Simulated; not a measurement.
# F6CdBiNi2, a composed functional: a self-consistent calculation at fixed positions

Program: an electronic-structure code (development build), plane waves with its own PAW datasets. The cell is a known structure type with other elements put in, at an estimated volume. It was generated, and needn't be a real material.

## Input

Lengths are in Å, energies in eV and positions fractional. Keys for the starting density, mixing and convergence are left out.

```yaml
crystal:
  lattice:
    - [0.0, 4.072201, 4.072201]
    - [4.072201, 0.0, 4.072201]
    - [4.072201, 4.072201, 0.0]
  atoms:
    - { symbol: F, position: [0.76, 0.24, 0.24] }
    - { symbol: F, position: [0.24, 0.76, 0.24] }
    - { symbol: F, position: [0.24, 0.76, 0.76] }
    - { symbol: F, position: [0.76, 0.24, 0.76] }
    - { symbol: F, position: [0.24, 0.24, 0.76] }
    - { symbol: F, position: [0.76, 0.76, 0.24] }
    - { symbol: Cd, position: [0.5, 0.5, 0.5] }
    - { symbol: Bi, position: [0.0, 0.0, 0.0] }
    - { symbol: Ni, position: [0.25, 0.25, 0.25] }
    - { symbol: Ni, position: [0.75, 0.75, 0.75] }
kpoints:
  mp_grid: { grid: [4, 4, 4], shift: [0.0, 0.0, 0.0] }
magnetization:
  spin_polarized: false
scf:
  occupations: { method: fermi_dirac }
  lower_state_search: "off"
hamiltonian:
  pseudopotentials: { kind: paw }
  xc: { exchange: { rpbe: 0.63, slater: 0.37 }, correlation: lyp }
basis:
  ecutwfc: 420
```

## Result

- Free energy: -36839.3007 eV per cell, -3683.9301 eV per atom (its zero depends on the PAW datasets)
- Energy extrapolated to zero smearing: -36839.0733 eV per cell
- Valence electrons: 113
- k-points at the start of the run: 8
- Spin: not polarised

Electrons near each atom are the smooth valence density's integral over a sphere (radii in Å: F 0.96, Cd 1.40, Bi 1.40, Ni 1.38). The spheres may overlap, only waves up to 11 Å⁻¹ are summed, and the values aren't ionic charges.

| Atom | Electrons |
|---|---|
| F 1 | 6.78 |
| F 2 | 6.78 |
| F 3 | 6.78 |
| F 4 | 6.78 |
| F 5 | 6.78 |
| F 6 | 6.78 |
| Cd 7 | 19.04 |
| Bi 8 | 13.91 |
| Ni 9 | 16.89 |
| Ni 10 | 16.89 |

Long-wave Fourier components of the smooth valence density, as its integral over the cell times exp(-iG·r), in electrons:

| h k l | d, Å | Re | Im |
|---|---|---|---|
| 0 0 1 | 4.702 | -3.23 | 0.00 |
| 0 1 0 | 4.702 | -3.23 | 0.00 |
| 1 0 0 | 4.702 | -3.23 | 0.00 |
| 1 1 1 | 4.702 | -3.23 | 0.00 |
| 0 1 1 | 4.072 | 7.67 | 0.00 |
| 1 0 1 | 4.072 | 7.67 | 0.00 |
| 1 1 0 | 4.072 | 7.67 | 0.00 |
| 0 1 -1 | 2.880 | 36.9 | 0.00 |
| 1 0 -1 | 2.880 | 36.9 | 0.00 |
| 1 1 2 | 2.880 | 36.9 | 0.00 |
| 1 2 1 | 2.880 | 36.9 | 0.00 |
| 1 -1 0 | 2.880 | 36.9 | 0.00 |
| 2 1 1 | 2.880 | 36.9 | 0.00 |
| 0 1 2 | 2.456 | -5.94 | 0.00 |

This state isn't known to be the ground state.
